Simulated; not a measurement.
# MgPbLi2, r2SCANh: a self-consistent calculation at fixed positions

Program: an electronic-structure code (development build), plane waves with its own PAW datasets. The cell is strained, with displaced atoms. It was generated, and needn't be a real material.

## Input

Lengths are in Å, energies in eV and positions fractional. Keys for the starting density, mixing and convergence are left out.

```yaml
crystal:
  lattice:
    - [-0.073708, 3.536561, 3.457998]
    - [3.507105, -0.050449, 3.434739]
    - [3.468524, 3.474721, -0.011868]
  atoms:
    - { symbol: Mg, position: [0.004657, 0.006164, 0.974302] }
    - { symbol: Pb, position: [0.505852, 0.498506, 0.495585] }
    - { symbol: Li, position: [0.249433, 0.253651, 0.257123] }
    - { symbol: Li, position: [0.74948, 0.747453, 0.750328] }
kpoints:
  mp_grid: { grid: [3, 3, 3], shift: [0, 0, 0] }
magnetization:
  spin_polarized: false
scf:
  occupations: { method: gaussian, width: 0.1279 }
hamiltonian:
  pseudopotentials: { kind: paw }
  xc: r2scanh
basis:
  ecutwfc: 500
```

## Result

The hybrid ran on the mesh above. Its free energy and density were then corrected to a 5×5×5 mesh, by adding the change that an r2SCAN run showed between the two meshes.

- Free energy: -14257.5444 eV per cell, -3564.3861 eV per atom (its zero depends on the PAW datasets)
- Valence electrons: 30
- k-points at the start of the run: 14
- Spin: not polarised

Electrons near each atom are the smooth valence density's integral over a sphere (radii in Å: Mg 1.40, Pb 1.40, Li 1.40). The spheres may overlap, only waves up to 11 Å⁻¹ are summed, and the values aren't ionic charges.

| Atom | Electrons |
|---|---|
| Mg 1 | 8.73 |
| Pb 2 | 12.08 |
| Li 3 | 2.61 |
| Li 4 | 2.60 |

Long-wave Fourier components of the smooth valence density, as the integral over the cell of the density times exp(-iG·r), in electrons:

| h k l | d, Å | Re | Im |
|---|---|---|---|
| 1 0 0 | 4.104 | -1.87 | 0.13 |
| 0 1 0 | 4.067 | -1.93 | -0.40 |
| 0 0 1 | 4.010 | -1.97 | 1.01 |
| 1 1 1 | 3.992 | -1.62 | 0.73 |
| 1 0 1 | 3.530 | 12.2 | 1.00 |
| 0 1 1 | 3.523 | 12.2 | 1.36 |
| 1 1 0 | 3.452 | 12.0 | -0.74 |
| 1 -1 0 | 2.534 | 15.9 | -0.19 |
| 1 0 -1 | 2.478 | 15.4 | -1.52 |
| 2 1 1 | 2.472 | 15.5 | 0.14 |
| 0 1 -1 | 2.464 | 15.4 | -1.33 |
| 1 1 2 | 2.455 | 15.3 | 1.64 |
| 1 2 1 | 2.454 | 15.5 | 0.32 |
| 2 0 1 | 2.146 | 1.30 | 0.83 |

This state isn't known to be the ground state.
